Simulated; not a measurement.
# Lu2NiO4, PBE0: a self-consistent calculation at fixed positions

Program: an electronic-structure code (development build), plane waves with its own PAW datasets. The cell is a known structure type with other elements put in, at an estimated volume. It was generated, and needn't be a real material.

## Input

Lengths are in Å, energies in eV and positions fractional. Keys for the starting density, mixing and convergence are left out.

```yaml
crystal:
  lattice:
    - [0.0, 3.66391042, 0.0]
    - [3.66391042, 0.0, 0.0]
    - [1.83195521, 1.83195521, -5.99450211]
  atoms:
    - { symbol: Lu, position: [0.3625, 0.3625, 0.275] }
    - { symbol: Lu, position: [0.6375, 0.6375, 0.725] }
    - { symbol: Ni, position: [0.0, 0.0, 0.0] }
    - { symbol: O, position: [0.5, 0.0, 0.0] }
    - { symbol: O, position: [0.0, 0.5, 0.0] }
    - { symbol: O, position: [0.1797, 0.1797, 0.6406] }
    - { symbol: O, position: [0.8203, 0.8203, 0.3594] }
kpoints:
  mp_grid: { grid: [3, 3, 2], shift: [0, 0, 0] }
magnetization:
  spin_polarized: false
scf:
  occupations: { method: fermi_dirac }
hamiltonian:
  pseudopotentials: { kind: paw }
  xc: pbe0
basis:
  ecutwfc: 420
```

## Result

The hybrid ran on the mesh above. Its free energy and density were then corrected to a 5×5×3 mesh, by adding the change that a PBE run showed between the two meshes.

- Free energy: -37574.4803 eV per cell, -5367.7829 eV per atom (its zero depends on the PAW datasets)
- Valence electrons: 92
- k-points at the start of the run: 8
- Spin: not polarised

Electrons near each atom are the smooth valence density's integral over a sphere (radii in Å: Lu 1.40, Ni 1.38, O 0.95). The spheres may overlap, only waves up to 11 Å⁻¹ are summed, and the values aren't ionic charges.

| Atom | Electrons |
|---|---|
| Lu 1 | 22.80 |
| Lu 2 | 22.80 |
| Ni 3 | 19.17 |
| O 4 | 5.85 |
| O 5 | 5.85 |
| O 6 | 5.70 |
| O 7 | 5.70 |

Long-wave Fourier components of the smooth valence density, as its integral over the cell times exp(-iG·r), in electrons:

| h k l | d, Å | Re | Im |
|---|---|---|---|
| 0 0 1 | 5.995 | 13.7 | 0.00 |
| 0 1 0 | 3.504 | -5.43 | 0.00 |
| 0 1 1 | 3.504 | -5.43 | 0.00 |
| 1 0 0 | 3.504 | -5.43 | 0.00 |
| 1 0 1 | 3.504 | -5.43 | 0.00 |
| 0 0 2 | 2.997 | -11.8 | 0.00 |
| 0 1 2 | 2.701 | 32.1 | 0.00 |
| 0 1 -1 | 2.701 | 32.1 | 0.00 |
| 1 0 2 | 2.701 | 32.1 | 0.00 |
| 1 0 -1 | 2.701 | 32.1 | 0.00 |
| 1 1 1 | 2.591 | 44.1 | 0.00 |
| 1 -1 0 | 2.591 | 44.1 | 0.00 |
| 1 1 0 | 2.378 | -4.97 | 0.00 |
| 1 1 2 | 2.378 | -4.97 | 0.00 |

This state isn't known to be the ground state.
